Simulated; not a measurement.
# As8Sr6, PBE: a self-consistent calculation at fixed positions

Program: an electronic-structure code (development build), plane waves with its own PAW datasets. The cell is strained, with displaced atoms. It was generated, and needn't be a real material.

## Input

Lengths are in Å, energies in eV and positions fractional. Keys for the starting density, mixing and convergence are left out.

```yaml
crystal:
  lattice:
    - [-7.494253, 0.012648, 3.086915]
    - [-0.04481, 0.020253, 6.062443]
    - [-0.025445, 9.144747, 3.061567]
  atoms:
    - { symbol: As, position: [0.831476, 0.847117, 0.986635] }
    - { symbol: As, position: [0.182886, 0.663703, 0.000563] }
    - { symbol: As, position: [0.667804, 0.91021, 0.497133] }
    - { symbol: As, position: [0.336089, 0.070649, 0.512922] }
    - { symbol: As, position: [0.349324, 0.416878, 0.842284] }
    - { symbol: As, position: [0.676014, 0.572202, 0.155022] }
    - { symbol: As, position: [0.171788, 0.997684, 0.345221] }
    - { symbol: As, position: [0.831282, 0.509474, 0.654438] }
    - { symbol: Sr, position: [0.993516, 0.256537, 0.994749] }
    - { symbol: Sr, position: [0.490105, 0.519362, 0.50583] }
    - { symbol: Sr, position: [0.510872, 0.13737, 0.164214] }
    - { symbol: Sr, position: [0.505147, 0.787136, 0.837199] }
    - { symbol: Sr, position: [0.996127, 0.909763, 0.665231] }
    - { symbol: Sr, position: [0.980534, 0.54575, 0.333308] }
kpoints:
  mp_grid: { grid: [3, 4, 2], shift: [0.0, 0.0, 0.0] }
magnetization:
  spin_polarized: false
scf:
  occupations: { method: fermi_dirac }
  lower_state_search: "off"
hamiltonian:
  pseudopotentials: { kind: paw }
  xc: pbe
basis:
  ecutwfc: 420
```

## Result

- Free energy: -60127.4045 eV per cell, -4294.8146 eV per atom (its zero depends on the PAW datasets)
- Energy extrapolated to zero smearing: -60127.3969 eV per cell
- Valence electrons: 180
- k-points at the start of the run: 14
- Spin: not polarised

Electrons near each atom are the smooth valence density's integral over a sphere (radii in Å: As 1.40, Sr 1.40). The spheres may overlap, only waves up to 11 Å⁻¹ are summed, and the values aren't ionic charges.

| Atom | Electrons |
|---|---|
| As 1 | 14.05 |
| As 2 | 14.09 |
| As 3 | 14.18 |
| As 4 | 14.13 |
| As 5 | 14.11 |
| As 6 | 14.07 |
| As 7 | 14.09 |
| As 8 | 14.15 |
| Sr 9 | 8.01 |
| Sr 10 | 8.04 |
| Sr 11 | 8.03 |
| Sr 12 | 8.08 |
| Sr 13 | 8.03 |
| Sr 14 | 8.05 |

Long-wave Fourier components of the smooth valence density, as the integral over the cell of the density times exp(-iG·r), in electrons:

| h k l | d, Å | Re | Im |
|---|---|---|---|
| 0 0 1 | 9.134 | -0.03 | 2.71 |
| 1 0 0 | 7.471 | -2.58 | 2.52 |
| 1 0 1 | 5.785 | 10.6 | -0.63 |
| 1 0 -1 | 5.782 | 9.38 | 2.03 |
| 1 1 1 | 5.404 | 1.73 | 28.5 |
| 1 1 0 | 5.385 | -20.0 | -5.03 |
| 0 1 1 | 5.353 | -27.1 | -2.43 |
| 0 1 0 | 5.335 | -1.65 | 24.6 |
| 0 0 2 | 4.567 | 31.2 | 0.21 |
| 1 1 2 | 4.154 | -22.0 | 22.6 |
| 0 1 2 | 4.130 | 21.4 | 23.7 |
| 1 1 -1 | 4.127 | 27.6 | 22.5 |
| 0 1 -1 | 4.105 | -20.9 | 20.1 |
| 1 0 2 | 3.898 | 32.4 | -0.39 |

This state isn't known to be the ground state.
